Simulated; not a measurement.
# YOs2Si2, PBE: a self-consistent calculation at fixed positions

Program: an electronic-structure code (development build), plane waves with its own PAW datasets. The cell is strained, with displaced atoms. It was generated, and needn't be a real material.

## Input

Lengths are in Å, energies in eV and positions fractional. Keys for the starting density, mixing and convergence are left out.

```yaml
crystal:
  lattice:
    - [0.00596, 4.206373, -0.030515]
    - [4.120578, 0.00596, -0.00357]
    - [2.067452, 2.14192, -4.860721]
  atoms:
    - { symbol: "Y", position: [0.03413, 0.022585, 0.96402] }
    - { symbol: Os, position: [0.783244, 0.293163, 0.481878] }
    - { symbol: Os, position: [0.194591, 0.67654, 0.505348] }
    - { symbol: Si, position: [0.370148, 0.321234, 0.287655] }
    - { symbol: Si, position: [0.654538, 0.637343, 0.750644] }
kpoints:
  mp_grid: { grid: [5, 5, 4], shift: [0.5, 0.5, 0.0] }
magnetization:
  spin_polarized: false
scf:
  occupations: { method: fermi_dirac, width: 0.0698 }
  lower_state_search: "off"
hamiltonian:
  pseudopotentials: { kind: paw }
  xc: pbe
basis:
  ecutwfc: 420
```

## Result

- Free energy: -27890.5008 eV per cell, -5578.1002 eV per atom (its zero depends on the PAW datasets)
- Energy extrapolated to zero smearing: -27890.4853 eV per cell
- Valence electrons: 51
- k-points at the start of the run: 51
- Spin: not polarised

Electrons near each atom are the smooth valence density's integral over a sphere (radii in Å: Y 1.40, Os 1.40, Si 1.40). The spheres may overlap, only waves up to 11 Å⁻¹ are summed, and the values aren't ionic charges.

| Atom | Electrons |
|---|---|
| Y 1 | 8.90 |
| Os 2 | 15.35 |
| Os 3 | 15.50 |
| Si 4 | 4.38 |
| Si 5 | 4.20 |

Long-wave Fourier components of the smooth valence density, as its integral over the cell times exp(-iG·r), in electrons:

| h k l | d, Å | Re | Im |
|---|---|---|---|
| 0 0 1 | 4.843 | -18.3 | 0.84 |
| 1 0 1 | 3.879 | -0.43 | 0.11 |
| 1 0 0 | 3.838 | 10.4 | -0.84 |
| 0 1 1 | 3.794 | 10.2 | 1.40 |
| 0 1 0 | 3.789 | -3.42 | -1.99 |
| 1 1 1 | 2.948 | -7.61 | -3.97 |
| 1 -1 0 | 2.939 | -10.7 | -0.35 |
| 1 0 2 | 2.579 | 7.18 | 0.97 |
| 0 1 2 | 2.544 | 1.70 | 0.64 |
| 1 0 -1 | 2.543 | -0.35 | -1.95 |
| 0 1 -1 | 2.539 | 11.4 | -0.88 |
| 1 1 2 | 2.531 | 16.9 | 3.57 |
| 1 -1 1 | 2.523 | 18.5 | 0.91 |
| 1 1 0 | 2.505 | 15.0 | 0.54 |

This state isn't known to be the ground state.
